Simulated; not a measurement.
# I2Zn2O8H2, PBE: a self-consistent calculation at fixed positions

Program: an electronic-structure code (development build), plane waves with its own PAW datasets. The cell matches entry 7019641 of the Crystallography Open Database, at 1.016 times its volume per atom.

## Input

Lengths are in Å, energies in eV and positions fractional. Keys for the starting density, mixing and convergence are left out.

```yaml
crystal:
  lattice:
    - [4.701469, 0.0, 0.0]
    - [2.350734, -5.649363, 0.0]
    - [0.002111, 0.0, -6.36433]
  atoms:
    - { symbol: I, position: [0.77094, 0.38992, 0.6449] }
    - { symbol: I, position: [0.16086, 0.61008, 0.1449] }
    - { symbol: Zn, position: [0.4641, 0.0024, 0.8962] }
    - { symbol: Zn, position: [0.4665, 0.9976, 0.3962] }
    - { symbol: O, position: [0.7014, 0.1132, 0.6455] }
    - { symbol: O, position: [0.8146, 0.8868, 0.1455] }
    - { symbol: O, position: [0.0416, 0.3128, 0.4301] }
    - { symbol: O, position: [0.3544, 0.6872, 0.9301] }
    - { symbol: O, position: [0.5753, 0.3174, 0.4285] }
    - { symbol: O, position: [0.8927, 0.6826, 0.9285] }
    - { symbol: O, position: [0.2081, 0.1758, 0.1468] }
    - { symbol: O, position: [0.3839, 0.8242, 0.6468] }
    - { symbol: H, position: [0.035, 0.33, 0.14] }
    - { symbol: H, position: [0.365, 0.67, 0.64] }
kpoints:
  mp_grid: { grid: [4, 3, 3], shift: [0.0, 0.0, 0.5] }
magnetization:
  spin_polarized: false
scf:
  occupations: { method: fermi_dirac }
  lower_state_search: "off"
hamiltonian:
  pseudopotentials: { kind: paw }
  xc: pbe
basis:
  ecutwfc: 420
```

## Result

- Free energy: -26211.4147 eV per cell, -1872.2439 eV per atom (its zero depends on the PAW datasets)
- Energy extrapolated to zero smearing: -26211.3425 eV per cell
- Valence electrons: 108
- k-points at the start of the run: 19
- Spin: not polarised

Electrons near each atom are the smooth valence density's integral over a sphere (radii in Å: I 1.40, Zn 1.40, O 0.95, H 0.66). The spheres may overlap, only waves up to 11 Å⁻¹ are summed, and the values aren't ionic charges.

| Atom | Electrons |
|---|---|
| I 1 | 16.17 |
| I 2 | 16.17 |
| Zn 3 | 11.33 |
| Zn 4 | 11.33 |
| O 5 | 5.73 |
| O 6 | 5.73 |
| O 7 | 5.77 |
| O 8 | 5.77 |
| O 9 | 5.77 |
| O 10 | 5.77 |
| O 11 | 5.82 |
| O 12 | 5.82 |
| H 13 | 1.05 |
| H 14 | 1.05 |

Long-wave Fourier components of the smooth valence density, as its integral over the cell times exp(-iG·r), in electrons:

| h k l | d, Å | Re | Im |
|---|---|---|---|
| 0 1 0 | 5.649 | 3.22 | 0.00 |
| 1 1 0 | 4.341 | -11.2 | -1.72 |
| 1 0 0 | 4.341 | -11.2 | -1.72 |
| 0 1 1 | 4.225 | 1.34 | 24.5 |
| 0 1 -1 | 4.225 | -1.34 | 24.5 |
| 1 0 1 | 3.587 | -7.75 | -25.8 |
| 1 1 1 | 3.587 | 7.75 | 25.8 |
| 1 0 -1 | 3.586 | 25.5 | -4.51 |
| 1 1 -1 | 3.586 | -25.5 | 4.51 |
| 0 0 2 | 3.182 | 5.93 | -7.94 |
| 1 2 0 | 2.939 | -34.1 | -1.63 |
| 1 -1 0 | 2.939 | -34.1 | -1.63 |
| 0 2 0 | 2.825 | 3.84 | 0.00 |
| 0 1 2 | 2.773 | 0.96 | 14.6 |

This state isn't known to be the ground state.
